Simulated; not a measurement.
# Pd2S2O2Ag2, r2SCAN with spin-orbit coupling: a self-consistent calculation at fixed positions

Program: an electronic-structure code (development build), plane waves with its own PAW datasets. The cell is a known structure type with other elements put in, at an estimated volume. It was generated, and needn't be a real material.

## Input

Lengths are in Å, energies in eV and positions fractional. Keys for the starting density, mixing and convergence are left out.

```yaml
crystal:
  lattice:
    - [3.709823, 0.0, 0.0]
    - [0.0, 3.709823, 0.0]
    - [0.0, 0.0, 8.267059]
  atoms:
    - { symbol: Pd, position: [0.25, 0.25, 0.13612] }
    - { symbol: Pd, position: [0.75, 0.75, 0.86388] }
    - { symbol: S, position: [0.25, 0.25, 0.69432] }
    - { symbol: S, position: [0.75, 0.75, 0.30568] }
    - { symbol: O, position: [0.75, 0.25, 0.0] }
    - { symbol: O, position: [0.25, 0.75, 0.0] }
    - { symbol: Ag, position: [0.75, 0.25, 0.5] }
    - { symbol: Ag, position: [0.25, 0.75, 0.5] }
kpoints:
  mp_grid: { grid: [5, 5, 2], shift: [0.5, 0.5, 0.0] }
magnetization:
  noncollinear: true
  spin_orbit: true
scf:
  occupations: { method: fermi_dirac, width: 0.0158 }
hamiltonian:
  pseudopotentials: { kind: paw_fr }
  xc: r2scan
basis:
  ecutwfc: 500
```

## Result

- Free energy: -32089.9698 eV per cell, -4011.2462 eV per atom (its zero depends on the PAW datasets)
- Energy extrapolated to zero smearing: -32089.9666 eV per cell
- Valence electrons: 98
- k-points at the start of the run: 12
- Spin: spinor wavefunctions, with every site's spin moment under 0.01 μB

Electrons near each atom are the smooth valence density's integral over a sphere (radii in Å: Pd 1.40, S 1.32, O 0.95, Ag 1.40). The spheres may overlap, only waves up to 11 Å⁻¹ are summed, and the values aren't ionic charges.

| Atom | Electrons |
|---|---|
| Pd 1 | 17.06 |
| Pd 2 | 17.06 |
| S 3 | 5.43 |
| S 4 | 5.43 |
| O 5 | 5.50 |
| O 6 | 5.50 |
| Ag 7 | 18.50 |
| Ag 8 | 18.50 |

Long-wave Fourier components of the smooth valence density, as its integral over the cell times exp(-iG·r), in electrons:

| h k l | d, Å | Re | Im |
|---|---|---|---|
| 0 0 1 | 8.267 | -5.72 | 0.00 |
| 0 0 2 | 4.133 | 30.5 | 0.00 |
| 0 1 1 | 3.385 | -13.1 | 0.00 |
| 0 1 -1 | 3.385 | 13.1 | 0.00 |
| 1 0 1 | 3.385 | -13.1 | 0.00 |
| 1 0 -1 | 3.385 | 13.1 | 0.00 |
| 0 1 2 | 2.761 | -24.2 | 0.00 |
| 0 1 -2 | 2.761 | 24.2 | 0.00 |
| 1 0 2 | 2.761 | -24.2 | 0.00 |
| 1 0 -2 | 2.761 | 24.2 | 0.00 |
| 0 0 3 | 2.756 | -29.7 | 0.00 |
| 1 1 0 | 2.623 | 5.98 | 0.00 |
| 1 -1 0 | 2.623 | -5.98 | 0.00 |
| 1 1 1 | 2.500 | -25.8 | 0.00 |

A later search on this cell and these settings reached a state 1.4 meV per atom lower, so the state above isn't the ground state.
